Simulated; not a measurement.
# C4H8Cl4F4, LDA: a self-consistent calculation at fixed positions

Program: an electronic-structure code (development build), plane waves with its own PAW datasets. The cell is a slab in vacuum. It was generated, and needn't be a real material.

## Input

Lengths are in Å, energies in eV and positions fractional. Keys for the starting density, mixing and convergence are left out.

```yaml
crystal:
  lattice:
    - [5.032632, 0.0, 0.0]
    - [-2.216153, 6.733875, 0.0]
    - [0.0, 0.0, 23.8323278]
  atoms:
    - { symbol: C, position: [0.34493, 0.185184, 0.42661799] }
    - { symbol: C, position: [0.267214, 0.173937, 0.60956843] }
    - { symbol: C, position: [0.66479, 0.80406, 0.33769119] }
    - { symbol: C, position: [0.604045, 0.80592, 0.52452464] }
    - { symbol: H, position: [0.275418, 0.168239, 0.39000616] }
    - { symbol: H, position: [0.233221, 0.119947, 0.5652966] }
    - { symbol: H, position: [0.695077, 0.828872, 0.47565116] }
    - { symbol: H, position: [0.611795, 0.819428, 0.66230882] }
    - { symbol: H, position: [0.547184, 0.258953, 0.43850858] }
    - { symbol: H, position: [0.520386, 0.247477, 0.61424925] }
    - { symbol: H, position: [0.467279, 0.744131, 0.34534515] }
    - { symbol: H, position: [0.39677, 0.712944, 0.52925846] }
    - { symbol: Cl, position: [0.120252, 0.360742, 0.4548438] }
    - { symbol: Cl, position: [0.112504, 0.345942, 0.6343145] }
    - { symbol: Cl, position: [0.781211, 0.608417, 0.3589669] }
    - { symbol: Cl, position: [0.794391, 0.63968, 0.54900096] }
    - { symbol: F, position: [0.21855, 0.992994, 0.46424771] }
    - { symbol: F, position: [0.190578, 0.997076, 0.64807312] }
    - { symbol: F, position: [0.694605, 0.978744, 0.37034552] }
    - { symbol: F, position: [0.666087, 0.957395, 0.55503315] }
kpoints:
  mp_grid: { grid: [4, 3, 1], shift: [0.0, 0.0, 0.0] }
magnetization:
  spin_polarized: false
scf:
  occupations: { method: fermi_dirac }
hamiltonian:
  pseudopotentials: { kind: paw }
  xc: lda
basis:
  ecutwfc: 420
efield:
  axis: 3
  dipole_correction: true
```

## Result

- Free energy: -8437.6379 eV per cell, -421.8819 eV per atom (its zero depends on the PAW datasets)
- Energy extrapolated to zero smearing: -8437.5053 eV per cell
- Valence electrons: 80
- k-points at the start of the run: 7
- Spin: not polarised

Electrons near each atom are the smooth valence density's integral over a sphere (radii in Å: C 1.06, H 0.66, Cl 1.28, F 0.96). The spheres may overlap, only waves up to 11 Å⁻¹ are summed, and the values aren't ionic charges.

| Atom | Electrons |
|---|---|
| C 1 | 4.22 |
| C 2 | 4.27 |
| C 3 | 4.37 |
| C 4 | 5.10 |
| H 5 | 1.08 |
| H 6 | 0.82 |
| H 7 | 0.70 |
| H 8 | 0.38 |
| H 9 | 0.93 |
| H 10 | 0.72 |
| H 11 | 1.05 |
| H 12 | 0.92 |
| Cl 13 | 6.09 |
| Cl 14 | 6.32 |
| Cl 15 | 6.31 |
| Cl 16 | 6.27 |
| F 17 | 6.61 |
| F 18 | 6.67 |
| F 19 | 6.72 |
| F 20 | 6.93 |

Long-wave Fourier components of the smooth valence density, as its integral over the cell times exp(-iG·r), in electrons:

| h k l | d, Å | Re | Im |
|---|---|---|---|
| 0 0 1 | 23.832 | -63.4 | -0.57 |
| 0 0 2 | 11.916 | 25.7 | -0.05 |
| 0 0 3 | 7.944 | 7.43 | 1.48 |
| 0 1 0 | 6.734 | 17.4 | 2.45 |
| 0 1 1 | 6.480 | -6.99 | 0.71 |
| 0 1 -1 | 6.480 | -20.7 | -3.44 |
| 0 0 4 | 5.958 | -17.9 | -2.22 |
| 0 1 2 | 5.862 | 0.23 | -2.11 |
| 0 1 -2 | 5.862 | 11.2 | 1.99 |
| 0 1 3 | 5.137 | -3.13 | -1.35 |
| 0 1 -3 | 5.137 | 6.38 | -1.22 |
| 1 0 0 | 4.780 | -1.39 | 0.72 |
| 0 0 5 | 4.766 | 7.60 | 1.51 |
| 1 0 1 | 4.687 | 13.6 | 5.19 |

This state isn't known to be the ground state.
